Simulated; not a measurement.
# S4Ni6Bi4, a composed functional: a self-consistent calculation at fixed positions

Program: an electronic-structure code (development build), plane waves with its own PAW datasets. The cell is a known structure type with other elements put in, at an estimated volume. It was generated, and needn't be a real material.

## Input

Lengths are in Å, energies in eV and positions fractional. Keys for the starting density, mixing and convergence are left out.

```yaml
crystal:
  lattice:
    - [5.416877, 3.951656, 0.0]
    - [5.416877, -3.951656, 0.0]
    - [-0.060858, -3.951656, -5.695607]
  atoms:
    - { symbol: S, position: [0.4998, 0.7435, 0.1901] }
    - { symbol: S, position: [0.0664, 0.6903, 0.8099] }
    - { symbol: S, position: [0.5002, 0.2565, 0.8099] }
    - { symbol: S, position: [0.9336, 0.3097, 0.1901] }
    - { symbol: Ni, position: [0.0, 0.0, 0.5] }
    - { symbol: Ni, position: [0.5, 0.5, 0.5] }
    - { symbol: Bi, position: [0.5157, 0.2177, 0.298] }
    - { symbol: Bi, position: [0.4843, 0.7823, 0.702] }
    - { symbol: Ni, position: [0.2276, 0.018, 0.2096] }
    - { symbol: Ni, position: [0.7724, 0.982, 0.7904] }
    - { symbol: Bi, position: [0.994, 0.2509, 0.7431] }
    - { symbol: Bi, position: [0.006, 0.7491, 0.2569] }
    - { symbol: Ni, position: [0.7737, 0.7263, 0.5] }
    - { symbol: Ni, position: [0.2263, 0.2737, 0.5] }
kpoints:
  mp_grid: { grid: [3, 3, 3], shift: [0.0, 0.0, 0.0] }
magnetization:
  spin_polarized: false
scf:
  occupations: { method: tetrahedron }
  lower_state_search: "off"
hamiltonian:
  pseudopotentials: { kind: paw }
  xc:
    exchange: { pbe: { weight: 1.0, kappa: 1.268, mu: 0.1993 } }
    correlation: pbesol
basis:
  ecutwfc: 420
```

## Result

- Free energy: -88204.3568 eV per cell, -6300.3112 eV per atom (its zero depends on the PAW datasets)
- Valence electrons: 192
- k-points at the start of the run: 10
- Spin: not polarised

Electrons near each atom are the smooth valence density's integral over a sphere (radii in Å: S 1.32, Ni 1.38, Bi 1.40). The spheres may overlap, only waves up to 11 Å⁻¹ are summed, and the values aren't ionic charges.

| Atom | Electrons |
|---|---|
| S 1 | 5.44 |
| S 2 | 5.44 |
| S 3 | 5.44 |
| S 4 | 5.44 |
| Ni 5 | 17.95 |
| Ni 6 | 17.95 |
| Bi 7 | 12.88 |
| Bi 8 | 12.88 |
| Ni 9 | 17.92 |
| Ni 10 | 17.92 |
| Bi 11 | 12.93 |
| Bi 12 | 12.93 |
| Ni 13 | 17.97 |
| Ni 14 | 17.97 |

Long-wave Fourier components of the smooth valence density, as its integral over the cell times exp(-iG·r), in electrons:

| h k l | d, Å | Re | Im |
|---|---|---|---|
| 0 0 1 | 5.696 | -59.0 | 0.00 |
| 1 0 -1 | 5.585 | 28.7 | 0.00 |
| 0 1 0 | 5.585 | 28.7 | 0.00 |
| 0 1 1 | 5.555 | 8.81 | 0.00 |
| 1 0 0 | 5.555 | 8.81 | 0.00 |
| 1 1 0 | 5.417 | -0.04 | 0.00 |
| 1 -1 -1 | 3.952 | -2.50 | 0.00 |
| 1 1 -1 | 3.946 | 5.11 | 0.00 |
| 1 1 1 | 3.904 | -3.14 | 0.00 |
| 0 1 -1 | 3.273 | 11.0 | 0.00 |
| 1 0 -2 | 3.273 | 11.0 | 0.00 |
| 0 1 2 | 3.255 | -23.0 | 0.00 |
| 1 0 1 | 3.255 | -23.0 | 0.00 |
| 1 -1 0 | 3.247 | 52.6 | 0.00 |

This state isn't known to be the ground state.
